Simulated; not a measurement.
# Tl2Au2P2Se6, a composed functional: a self-consistent calculation at fixed positions

Program: an electronic-structure code (development build), plane waves with its own PAW datasets. The cell is strained, with displaced atoms. It was generated, and needn't be a real material.

## Input

Lengths are in Å, energies in eV and positions fractional. Keys for the starting density, mixing and convergence are left out.

```yaml
crystal:
  lattice:
    - [6.116569, 3.580718, -0.016848]
    - [6.123086, -3.591847, -0.010852]
    - [-1.917051, -3.578502, -7.175549]
  atoms:
    - { symbol: Tl, position: [0.050228, 0.266863, 0.765852] }
    - { symbol: Tl, position: [0.924487, 0.71526, 0.235426] }
    - { symbol: Au, position: [0.2177, 0.74286, 0.004809] }
    - { symbol: Au, position: [0.792686, 0.234912, 0.02484] }
    - { symbol: P, position: [0.321415, 0.100008, 0.364504] }
    - { symbol: P, position: [0.631138, 0.948971, 0.671701] }
    - { symbol: Se, position: [0.364352, 0.278372, 0.180172] }
    - { symbol: Se, position: [0.543776, 0.790474, 0.819431] }
    - { symbol: Se, position: [0.989534, 0.83454, 0.658437] }
    - { symbol: Se, position: [0.57537, 0.629927, 0.33053] }
    - { symbol: Se, position: [0.010799, 0.186087, 0.325754] }
    - { symbol: Se, position: [0.489692, 0.299, 0.700517] }
kpoints:
  mp_grid: { grid: [4, 3, 3], shift: [0.0, 0.5, 0.0] }
magnetization:
  spin_polarized: false
scf:
  occupations: { method: gaussian, width: 0.0527 }
  lower_state_search: "off"
hamiltonian:
  pseudopotentials: { kind: paw }
  xc: { exchange: r2scan, correlation: pbesol }
basis:
  ecutwfc: 500
```

## Result

- Free energy: -83727.9170 eV per cell, -6977.3264 eV per atom (its zero depends on the PAW datasets)
- Energy extrapolated to zero smearing: -83727.9170 eV per cell
- Valence electrons: 170
- k-points at the start of the run: 19
- Spin: not polarised

Electrons near each atom are the smooth valence density's integral over a sphere (radii in Å: Tl 1.40, Au 1.40, P 1.39, Se 1.40). The spheres may overlap, only waves up to 11 Å⁻¹ are summed, and the values aren't ionic charges.

| Atom | Electrons |
|---|---|
| Tl 1 | 11.13 |
| Tl 2 | 11.14 |
| Au 3 | 17.80 |
| Au 4 | 18.00 |
| P 5 | 5.53 |
| P 6 | 5.00 |
| Se 7 | 15.08 |
| Se 8 | 15.17 |
| Se 9 | 15.04 |
| Se 10 | 14.90 |
| Se 11 | 15.85 |
| Se 12 | 15.16 |

Long-wave Fourier components of the smooth valence density, as its integral over the cell times exp(-iG·r), in electrons:

| h k l | d, Å | Re | Im |
|---|---|---|---|
| 0 0 1 | 7.183 | 17.9 | -2.35 |
| 0 1 0 | 5.939 | 3.60 | -5.36 |
| 1 0 -1 | 5.926 | 1.44 | 2.80 |
| 1 1 0 | 5.915 | 17.0 | -2.10 |
| 1 0 0 | 5.388 | 1.32 | -0.62 |
| 0 1 1 | 5.388 | -11.6 | 11.9 |
| 1 1 -1 | 5.278 | 30.2 | 0.91 |
| 1 1 1 | 4.082 | 4.71 | 3.62 |
| 0 1 -1 | 4.048 | 6.50 | -12.0 |
| 1 0 -2 | 4.040 | 13.9 | 6.01 |
| 0 0 2 | 3.591 | -35.0 | -2.44 |
| 1 -1 -1 | 3.586 | -30.7 | 20.8 |
| 1 0 1 | 3.554 | -4.50 | -11.3 |
| 0 1 2 | 3.551 | -8.76 | 4.69 |

This state isn't known to be the ground state.
